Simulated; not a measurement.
# S8Tl4Au2P2, r2SCAN: a self-consistent calculation at fixed positions

Program: an electronic-structure code (development build), plane waves with its own PAW datasets. The cell is a known structure type with other elements put in, at an estimated volume, with no exact symmetry. It was generated, and needn't be a real material.

## Input

Lengths are in Å, energies in eV and positions fractional. Keys for the starting density, mixing and convergence are left out.

```yaml
crystal:
  lattice:
    - [6.25584599, 0.08691424, 0.10431989]
    - [0.0897407, 6.3486381, -0.09872897]
    - [-0.4481516, -0.14407423, 8.96744625]
  atoms:
    - { symbol: S, position: [0.878984, 0.502712, 0.258667] }
    - { symbol: S, position: [0.118004, 0.972656, 0.768793] }
    - { symbol: S, position: [0.108663, 0.504422, 0.753885] }
    - { symbol: S, position: [0.87984, 0.013262, 0.209389] }
    - { symbol: Tl, position: [0.444243, 0.241601, 0.149972] }
    - { symbol: Tl, position: [0.575378, 0.756125, 0.84817] }
    - { symbol: S, position: [0.299938, 0.249129, 0.509149] }
    - { symbol: S, position: [0.670995, 0.736998, 0.478067] }
    - { symbol: Au, position: [0.019035, 0.502971, 0.003584] }
    - { symbol: Au, position: [0.017956, 0.999705, 0.987532] }
    - { symbol: P, position: [0.296657, 0.213561, 0.708166] }
    - { symbol: P, position: [0.69374, 0.778589, 0.276556] }
    - { symbol: Tl, position: [0.784646, 0.259948, 0.543375] }
    - { symbol: Tl, position: [0.206876, 0.734197, 0.437887] }
    - { symbol: S, position: [0.526705, 0.274451, 0.845578] }
    - { symbol: S, position: [0.457047, 0.750735, 0.155419] }
kpoints:
  mp_grid: { grid: [3, 3, 2], shift: [0.5, 0.5, 0.0] }
magnetization:
  spin_polarized: false
scf:
  occupations: { method: fermi_dirac, width: 0.0751 }
  lower_state_search: "off"
hamiltonian:
  pseudopotentials: { kind: paw }
  xc: r2scan
basis:
  ecutwfc: 500
```

## Result

- Free energy: -80928.9141 eV per cell, -5058.0571 eV per atom (its zero depends on the PAW datasets)
- Energy extrapolated to zero smearing: -80928.9141 eV per cell
- Valence electrons: 148
- k-points at the start of the run: 10
- Spin: not polarised

Electrons near each atom are the smooth valence density's integral over a sphere (radii in Å: S 1.32, Tl 1.40, Au 1.40, P 1.39). The spheres may overlap, only waves up to 11 Å⁻¹ are summed, and the values aren't ionic charges.

| Atom | Electrons |
|---|---|
| S 1 | 5.52 |
| S 2 | 5.89 |
| S 3 | 5.47 |
| S 4 | 5.72 |
| Tl 5 | 11.20 |
| Tl 6 | 11.18 |
| S 7 | 5.75 |
| S 8 | 5.72 |
| Au 9 | 17.87 |
| Au 10 | 18.26 |
| P 11 | 6.20 |
| P 12 | 6.43 |
| Tl 13 | 11.19 |
| Tl 14 | 11.21 |
| S 15 | 5.65 |
| S 16 | 5.78 |

Long-wave Fourier components of the smooth valence density, as the integral over the cell of the density times exp(-iG·r), in electrons:

| h k l | d, Å | Re | Im |
|---|---|---|---|
| 0 0 1 | 8.970 | 22.3 | -0.62 |
| 0 1 0 | 6.345 | -0.51 | 1.06 |
| 1 0 0 | 6.252 | 17.5 | -3.10 |
| 0 1 -1 | 5.258 | -0.48 | -0.40 |
| 1 0 -1 | 5.209 | 11.6 | -4.50 |
| 0 1 1 | 5.105 | 7.22 | 2.30 |
| 1 0 1 | 5.052 | 20.7 | -1.42 |
| 1 1 0 | 4.514 | -0.91 | 0.53 |
| 0 0 2 | 4.485 | 22.4 | 3.13 |
| 1 -1 0 | 4.395 | -1.34 | -1.13 |
| 1 1 -1 | 4.108 | -17.4 | 1.15 |
| 1 1 1 | 3.960 | -2.98 | 2.04 |
| 1 -1 -1 | 3.948 | 16.8 | -3.47 |
| 1 -1 1 | 3.945 | 7.84 | 3.16 |

This state isn't known to be the ground state.
